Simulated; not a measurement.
# Cs2Pb2F6, a composed functional: a self-consistent calculation at fixed positions

Program: an electronic-structure code (development build), plane waves with its own PAW datasets. The cell is a slab in vacuum. It was generated, and needn't be a real material.

## Input

Lengths are in Å, energies in eV and positions fractional. Keys for the starting density, mixing and convergence are left out.

```yaml
crystal:
  lattice:
    - [6.508814, 0.0, 0.0]
    - [3.060174, -5.664039, 0.0]
    - [0.0, 0.0, 21.4384291]
  atoms:
    - { symbol: Cs, position: [0.360648, 0.34789, 0.46510651] }
    - { symbol: Cs, position: [0.044914, 0.014064, 0.58947364] }
    - { symbol: Pb, position: [0.035195, 0.029629, 0.39648427] }
    - { symbol: Pb, position: [0.660333, 0.728403, 0.53756873] }
    - { symbol: F, position: [0.055177, 0.54868, 0.57830492] }
    - { symbol: F, position: [0.563447, 0.996844, 0.60351573] }
    - { symbol: F, position: [0.74932, 0.949976, 0.47198381] }
    - { symbol: F, position: [0.855617, 0.391733, 0.44776136] }
    - { symbol: F, position: [0.337676, 0.884296, 0.48131879] }
    - { symbol: F, position: [0.582753, 0.484998, 0.60271152] }
kpoints:
  mp_grid: { grid: [3, 3, 1], shift: [0.0, 0.0, 0.0] }
magnetization:
  spin_polarized: false
scf:
  occupations: { method: fermi_dirac }
  lower_state_search: "off"
hamiltonian:
  pseudopotentials: { kind: paw }
  xc: { exchange: r2scan, correlation: pbesol }
efield:
  axis: 3
  dipole_correction: true
  amplitude: 0.189
basis:
  ecutwfc: 500
```

## Result

- Free energy: -40134.7138 eV per cell, -4013.4714 eV per atom (its zero depends on the PAW datasets)
- Energy extrapolated to zero smearing: -40134.6812 eV per cell
- Valence electrons: 88
- k-points at the start of the run: 5
- Spin: not polarised

Electrons near each atom are the smooth valence density's integral over a sphere (radii in Å: Cs 1.40, Pb 1.40, F 0.96). The spheres may overlap, only waves up to 11 Å⁻¹ are summed, and the values aren't ionic charges.

| Atom | Electrons |
|---|---|
| Cs 1 | 6.70 |
| Cs 2 | 6.69 |
| Pb 3 | 11.75 |
| Pb 4 | 11.93 |
| F 5 | 6.67 |
| F 6 | 6.72 |
| F 7 | 6.71 |
| F 8 | 6.67 |
| F 9 | 6.72 |
| F 10 | 6.65 |

Long-wave Fourier components of the smooth valence density, as its integral over the cell times exp(-iG·r), in electrons:

| h k l | d, Å | Re | Im |
|---|---|---|---|
| 0 0 1 | 21.438 | -78.0 | 5.28 |
| 0 0 2 | 10.719 | 52.4 | -8.30 |
| 0 0 3 | 7.146 | -21.2 | 7.49 |
| 1 0 0 | 5.726 | 1.87 | 10.4 |
| 0 1 0 | 5.664 | 11.7 | 7.11 |
| 1 1 0 | 5.559 | -0.43 | -10.9 |
| 1 0 1 | 5.532 | -4.48 | -18.9 |
| 1 0 -1 | 5.532 | 3.61 | -0.59 |
| 0 1 1 | 5.476 | -15.1 | -13.5 |
| 0 1 -1 | 5.476 | -3.71 | -1.43 |
| 1 1 1 | 5.381 | 0.29 | 2.53 |
| 1 1 -1 | 5.381 | 4.62 | 16.7 |
| 0 0 4 | 5.360 | -4.29 | -2.66 |
| 1 0 2 | 5.051 | 3.22 | 21.7 |

This state isn't known to be the ground state.
